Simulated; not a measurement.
# Pb2Nb6, PBE: a self-consistent calculation at fixed positions

Program: an electronic-structure code (development build), plane waves with its own PAW datasets. The cell matches entry 1522362 of the Crystallography Open Database, at 1.052 times its volume per atom.

## Input

Lengths are in Å, energies in eV and positions fractional. Keys for the starting density, mixing and convergence are left out.

```yaml
crystal:
  lattice:
    - [5.409826, 0.0, 0.0]
    - [0.0, 5.409826, 0.0]
    - [0.0, 0.0, 5.409826]
  atoms:
    - { symbol: Pb, position: [0.0, 0.0, 0.0] }
    - { symbol: Pb, position: [0.5, 0.5, 0.5] }
    - { symbol: Nb, position: [0.25, 0.0, 0.5] }
    - { symbol: Nb, position: [0.5, 0.75, 0.0] }
    - { symbol: Nb, position: [0.75, 0.0, 0.5] }
    - { symbol: Nb, position: [0.5, 0.25, 0.0] }
    - { symbol: Nb, position: [0.0, 0.5, 0.75] }
    - { symbol: Nb, position: [0.0, 0.5, 0.25] }
kpoints:
  mp_grid: { grid: [4, 4, 4], shift: [0.5, 0.5, 0.5] }
magnetization:
  spin_polarized: false
scf:
  occupations: { method: fermi_dirac }
  lower_state_search: "off"
hamiltonian:
  pseudopotentials: { kind: paw }
  xc: pbe
basis:
  ecutwfc: 420
```

## Result

- Free energy: -51125.7934 eV per cell, -6390.7242 eV per atom (its zero depends on the PAW datasets)
- Energy extrapolated to zero smearing: -51125.6230 eV per cell
- Valence electrons: 106
- k-points at the start of the run: 4
- Spin: not polarised

Electrons near each atom are the smooth valence density's integral over a sphere (radii in Å: Pb 1.40, Nb 1.40). The spheres may overlap, only waves up to 11 Å⁻¹ are summed, and the values aren't ionic charges.

| Atom | Electrons |
|---|---|
| Pb 1 | 12.34 |
| Pb 2 | 12.34 |
| Nb 3 | 11.34 |
| Nb 4 | 11.34 |
| Nb 5 | 11.34 |
| Nb 6 | 11.34 |
| Nb 7 | 11.34 |
| Nb 8 | 11.34 |

Long-wave Fourier components of the smooth valence density, as its integral over the cell times exp(-iG·r), in electrons:

| h k l | d, Å | Re | Im |
|---|---|---|---|
| 0 1 1 | 3.825 | 1.46 | 0.00 |
| 0 1 -1 | 3.825 | 1.46 | 0.00 |
| 1 0 1 | 3.825 | 1.46 | 0.00 |
| 1 0 -1 | 3.825 | 1.46 | 0.00 |
| 1 1 0 | 3.825 | 1.46 | 0.00 |
| 1 -1 0 | 3.825 | 1.46 | 0.00 |
| 0 0 2 | 2.705 | 25.4 | 0.00 |
| 0 2 0 | 2.705 | 25.4 | 0.00 |
| 2 0 0 | 2.705 | 25.4 | 0.00 |
| 0 1 2 | 2.419 | 20.3 | 0.00 |
| 0 1 -2 | 2.419 | 20.3 | 0.00 |
| 0 2 1 | 2.419 | -20.3 | 0.00 |
| 0 2 -1 | 2.419 | -20.3 | 0.00 |
| 1 0 2 | 2.419 | -20.3 | 0.00 |

This state isn't known to be the ground state.
